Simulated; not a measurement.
# CaVC2O6, r2SCAN: a self-consistent calculation at fixed positions

Program: an electronic-structure code (development build), plane waves with its own PAW datasets. The cell is a known structure type with other elements put in, at an estimated volume. It was generated, and needn't be a real material.

## Input

Lengths are in Å, energies in eV and positions fractional. Keys for the starting density, mixing and convergence are left out.

```yaml
crystal:
  lattice:
    - [4.74946927, 0.0, 0.0]
    - [-2.37473463, 4.11316112, 0.0]
    - [-2.37473463, 1.37105005, 5.26828869]
  atoms:
    - { symbol: Ca, position: [0.0, 0.0, 0.0] }
    - { symbol: V, position: [0.5, 0.5, 0.5] }
    - { symbol: C, position: [0.7577, 0.2423, 0.2731] }
    - { symbol: C, position: [0.2423, 0.7577, 0.7269] }
    - { symbol: O, position: [0.0389, 0.279, 0.268] }
    - { symbol: O, position: [0.721, 0.4919, 0.268] }
    - { symbol: O, position: [0.5081, 0.9611, 0.268] }
    - { symbol: O, position: [0.9611, 0.721, 0.732] }
    - { symbol: O, position: [0.279, 0.5081, 0.732] }
    - { symbol: O, position: [0.4919, 0.0389, 0.732] }
kpoints:
  mp_grid: { grid: [5, 5, 4], shift: [0.0, 0.0, 0.0] }
magnetization:
  spin_polarized: false
scf:
  occupations: { method: gaussian, width: 0.0133 }
  lower_state_search: "off"
hamiltonian:
  pseudopotentials: { kind: paw }
  xc: r2scan
basis:
  ecutwfc: 500
```

## Result

- Free energy: -8656.6480 eV per cell, -865.6648 eV per atom (its zero depends on the PAW datasets)
- Energy extrapolated to zero smearing: -8656.6469 eV per cell
- Valence electrons: 67
- k-points at the start of the run: 51
- Spin: not polarised

Electrons near each atom are the smooth valence density's integral over a sphere (radii in Å: Ca 1.40, V 1.40, C 1.06, O 0.95). The spheres may overlap, only waves up to 11 Å⁻¹ are summed, and the values aren't ionic charges.

| Atom | Electrons |
|---|---|
| Ca 1 | 8.55 |
| V 2 | 12.53 |
| C 3 | 6.19 |
| C 4 | 6.19 |
| O 5 | 6.06 |
| O 6 | 6.06 |
| O 7 | 6.06 |
| O 8 | 6.06 |
| O 9 | 6.06 |
| O 10 | 6.06 |

Long-wave Fourier components of the smooth valence density, as its integral over the cell times exp(-iG·r), in electrons:

| h k l | d, Å | Re | Im |
|---|---|---|---|
| 0 0 1 | 5.268 | -7.71 | 0.00 |
| 0 1 0 | 3.981 | -4.86 | 0.00 |
| 1 0 0 | 3.981 | -4.86 | 0.00 |
| 1 -1 -1 | 3.981 | -4.86 | 0.00 |
| 0 1 1 | 3.648 | 3.52 | 0.00 |
| 1 0 -1 | 3.648 | 3.52 | 0.00 |
| 1 -1 0 | 3.648 | 3.52 | 0.00 |
| 0 1 -1 | 2.849 | 24.1 | 0.00 |
| 1 0 1 | 2.849 | 24.1 | 0.00 |
| 1 -1 -2 | 2.849 | 24.1 | 0.00 |
| 0 0 2 | 2.634 | -14.7 | 0.00 |
| 0 1 2 | 2.506 | 1.20 | 0.00 |
| 1 0 -2 | 2.506 | 1.20 | 0.00 |
| 1 -1 1 | 2.506 | 1.20 | 0.00 |

This state isn't known to be the ground state.
